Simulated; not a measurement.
# O4TbBi2I, a composed functional: a self-consistent calculation at fixed positions

Program: an electronic-structure code (development build), plane waves with its own PAW datasets. The cell matches entry 1526545 of the Crystallography Open Database, at 1.020 times its volume per atom.

## Input

Lengths are in Å, energies in eV and positions fractional. Keys for the starting density, mixing and convergence are left out.

```yaml
crystal:
  lattice:
    - [3.939338, 0.0, 0.0]
    - [0.0, 3.939338, 0.0]
    - [0.0, 0.0, 9.63645]
  atoms:
    - { symbol: O, position: [0.5, 0.0, 0.855] }
    - { symbol: O, position: [0.0, 0.5, 0.855] }
    - { symbol: O, position: [0.5, 0.0, 0.145] }
    - { symbol: O, position: [0.0, 0.5, 0.145] }
    - { symbol: Tb, position: [0.0, 0.0, 0.0] }
    - { symbol: Bi, position: [0.5, 0.5, 0.7403] }
    - { symbol: Bi, position: [0.5, 0.5, 0.2597] }
    - { symbol: I, position: [0.0, 0.0, 0.5] }
kpoints:
  mp_grid: { grid: [5, 5, 2], shift: [0.0, 0.0, 0.5] }
magnetization:
  spin_polarized: false
scf:
  occupations: { method: cold, width: 0.1516 }
  lower_state_search: "off"
hamiltonian:
  pseudopotentials: { kind: paw }
  xc:
    exchange: { pbe: { weight: 1.0, kappa: 1.204, mu: 0.1523 } }
    correlation: pbe
basis:
  ecutwfc: 420
```

## Result

- Free energy: -44133.9009 eV per cell, -5516.7376 eV per atom (its zero depends on the PAW datasets)
- Energy extrapolated to zero smearing: -44133.8598 eV per cell
- Valence electrons: 90
- k-points at the start of the run: 6
- Spin: not polarised

Electrons near each atom are the smooth valence density's integral over a sphere (radii in Å: O 0.95, Tb 1.40, Bi 1.40, I 1.40). The spheres may overlap, only waves up to 11 Å⁻¹ are summed, and the values aren't ionic charges.

| Atom | Electrons |
|---|---|
| O 1 | 5.64 |
| O 2 | 5.64 |
| O 3 | 5.64 |
| O 4 | 5.64 |
| Tb 5 | 16.85 |
| Bi 6 | 12.70 |
| Bi 7 | 12.70 |
| I 8 | 15.11 |

Long-wave Fourier components of the smooth valence density, as its integral over the cell times exp(-iG·r), in electrons:

| h k l | d, Å | Re | Im |
|---|---|---|---|
| 0 0 1 | 9.636 | 14.5 | 0.00 |
| 0 0 2 | 4.818 | 1.19 | 0.00 |
| 0 1 0 | 3.939 | 6.48 | 0.00 |
| 1 0 0 | 3.939 | 6.48 | 0.00 |
| 0 1 1 | 3.646 | 2.76 | 0.00 |
| 0 1 -1 | 3.646 | 2.76 | 0.00 |
| 1 0 1 | 3.646 | 2.76 | 0.00 |
| 1 0 -1 | 3.646 | 2.76 | 0.00 |
| 0 0 3 | 3.212 | -12.7 | 0.00 |
| 0 1 2 | 3.050 | 37.9 | 0.00 |
| 0 1 -2 | 3.050 | 37.9 | 0.00 |
| 1 0 2 | 3.050 | 37.9 | 0.00 |
| 1 0 -2 | 3.050 | 37.9 | 0.00 |
| 1 1 0 | 2.785 | 17.7 | 0.00 |

This state isn't known to be the ground state.
